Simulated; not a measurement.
# Pb4Br7Cl, BLYP: a self-consistent calculation at fixed positions

Program: an electronic-structure code (development build), plane waves with its own PAW datasets. The cell is a crystal's, with a point defect. It was generated, and needn't be a real material.

## Input

Lengths are in Å, energies in eV and positions fractional. Keys for the starting density, mixing and convergence are left out.

```yaml
crystal:
  lattice:
    - [9.023137, 0.042144, 0.083183]
    - [0.03592, 7.876359, 0.048622]
    - [0.04189, 0.028729, 4.618153]
  atoms:
    - { symbol: Pb, position: [0.092114, 0.254201, 0.231203] }
    - { symbol: Pb, position: [0.917744, 0.734322, 0.74509] }
    - { symbol: Pb, position: [0.588269, 0.23941, 0.741458] }
    - { symbol: Pb, position: [0.421392, 0.777806, 0.243011] }
    - { symbol: Br, position: [0.066508, 0.85467, 0.235132] }
    - { symbol: Br, position: [0.941419, 0.136354, 0.77379] }
    - { symbol: Br, position: [0.563308, 0.640995, 0.766284] }
    - { symbol: Br, position: [0.425429, 0.387579, 0.261464] }
    - { symbol: Br, position: [0.829457, 0.480632, 0.259845] }
    - { symbol: Br, position: [0.17089, 0.525496, 0.759833] }
    - { symbol: Cl, position: [0.338259, 0.009959, 0.765528] }
    - { symbol: Br, position: [0.669907, 0.986605, 0.276887] }
kpoints:
  mp_grid: { grid: [2, 3, 4], shift: [0.0, 0.5, 0.5] }
magnetization:
  spin_polarized: false
scf:
  occupations: { method: fermi_dirac }
  lower_state_search: "off"
hamiltonian:
  pseudopotentials: { kind: paw }
  xc: blyp
basis:
  ecutwfc: 420
```

## Result

- Free energy: -68396.0000 eV per cell, -5699.6667 eV per atom (its zero depends on the PAW datasets)
- Energy extrapolated to zero smearing: -68396.0000 eV per cell
- Valence electrons: 112
- k-points at the start of the run: 12
- Spin: not polarised

Electrons near each atom are the smooth valence density's integral over a sphere (radii in Å: Pb 1.40, Br 1.40, Cl 1.28). The spheres may overlap, only waves up to 11 Å⁻¹ are summed, and the values aren't ionic charges.

| Atom | Electrons |
|---|---|
| Pb 1 | 11.85 |
| Pb 2 | 11.88 |
| Pb 3 | 11.80 |
| Pb 4 | 11.88 |
| Br 5 | 6.17 |
| Br 6 | 6.17 |
| Br 7 | 6.17 |
| Br 8 | 6.14 |
| Br 9 | 6.10 |
| Br 10 | 6.12 |
| Cl 11 | 6.20 |
| Br 12 | 6.12 |

Long-wave Fourier components of the smooth valence density, as its integral over the cell times exp(-iG·r), in electrons:

| h k l | d, Å | Re | Im |
|---|---|---|---|
| 1 0 0 | 9.022 | -0.50 | -0.70 |
| 0 1 0 | 7.876 | 0.90 | 1.17 |
| 1 1 0 | 5.960 | -1.02 | -1.09 |
| 1 -1 0 | 5.907 | -1.26 | -0.12 |
| 0 0 1 | 4.617 | 1.79 | 0.49 |
| 2 0 0 | 4.511 | 22.1 | -0.40 |
| 1 0 1 | 4.141 | -9.16 | -2.24 |
| 1 0 -1 | 4.080 | 12.5 | -2.45 |
| 0 1 1 | 4.005 | 0.26 | -0.51 |
| 0 1 -1 | 3.962 | 0.55 | 0.23 |
| 0 2 0 | 3.938 | -21.2 | 0.38 |
| 2 1 0 | 3.930 | -20.9 | 2.47 |
| 2 -1 0 | 3.899 | 22.4 | -2.11 |
| 1 1 1 | 3.688 | -19.7 | -2.53 |

This state isn't known to be the ground state.
